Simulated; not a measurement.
# CaTiO3, PBE: a self-consistent calculation at fixed positions

Program: an electronic-structure code (development build), plane waves with its own PAW datasets. The cell is strained, with displaced atoms. It was generated, and needn't be a real material.

## Input

Lengths are in Å, energies in eV and positions fractional. Keys for the starting density, mixing and convergence are left out.

```yaml
crystal:
  lattice:
    - [3.741222, 0.010179, 0.019201]
    - [0.010179, 3.858909, 0.095594]
    - [0.019201, 0.095594, 3.734574]
  atoms:
    - { symbol: Ca, position: [0.967266, 0.011702, 0.02743] }
    - { symbol: Ti, position: [0.486267, 0.517398, 0.505199] }
    - { symbol: O, position: [0.482512, 0.449326, 0.011062] }
    - { symbol: O, position: [0.026648, 0.457494, 0.475272] }
    - { symbol: O, position: [0.528525, 0.989944, 0.483944] }
kpoints:
  mp_grid: { grid: [5, 5, 5], shift: [0.0, 0.0, 0.5] }
magnetization:
  spin_polarized: false
scf:
  occupations: { method: gaussian, width: 0.1065 }
  lower_state_search: "off"
hamiltonian:
  pseudopotentials: { kind: paw }
  xc: pbe
basis:
  ecutwfc: 420
```

## Result

- Free energy: -6026.2284 eV per cell, -1205.2457 eV per atom (its zero depends on the PAW datasets)
- Energy extrapolated to zero smearing: -6026.2284 eV per cell
- Valence electrons: 40
- k-points at the start of the run: 63
- Spin: not polarised

Electrons near each atom are the smooth valence density's integral over a sphere (radii in Å: Ca 1.40, Ti 1.40, O 0.95). The spheres may overlap, only waves up to 11 Å⁻¹ are summed, and the values aren't ionic charges.

| Atom | Electrons |
|---|---|
| Ca 1 | 8.50 |
| Ti 2 | 12.86 |
| O 3 | 5.81 |
| O 4 | 5.83 |
| O 5 | 5.79 |

Long-wave Fourier components of the smooth valence density, as the integral over the cell of the density times exp(-iG·r), in electrons:

| h k l | d, Å | Re | Im |
|---|---|---|---|
| 0 1 0 | 3.855 | -6.44 | -2.21 |
| 1 0 0 | 3.741 | -6.91 | 0.14 |
| 0 0 1 | 3.731 | -6.83 | -2.52 |
| 0 1 1 | 2.751 | 7.23 | -2.28 |
| 1 1 0 | 2.691 | 7.10 | 2.33 |
| 1 -1 0 | 2.678 | 7.56 | 4.65 |
| 1 0 1 | 2.655 | 7.36 | 0.08 |
| 1 0 -1 | 2.628 | 7.03 | 2.08 |
| 0 1 -1 | 2.616 | 7.51 | -0.97 |
| 1 1 1 | 2.228 | 8.91 | 2.19 |
| 1 -1 -1 | 2.205 | 8.00 | -3.05 |
| 1 -1 1 | 2.148 | 8.54 | -2.78 |
| 1 1 -1 | 2.140 | 8.08 | 1.82 |
| 0 2 0 | 1.928 | 15.5 | 2.12 |

This state isn't known to be the ground state.
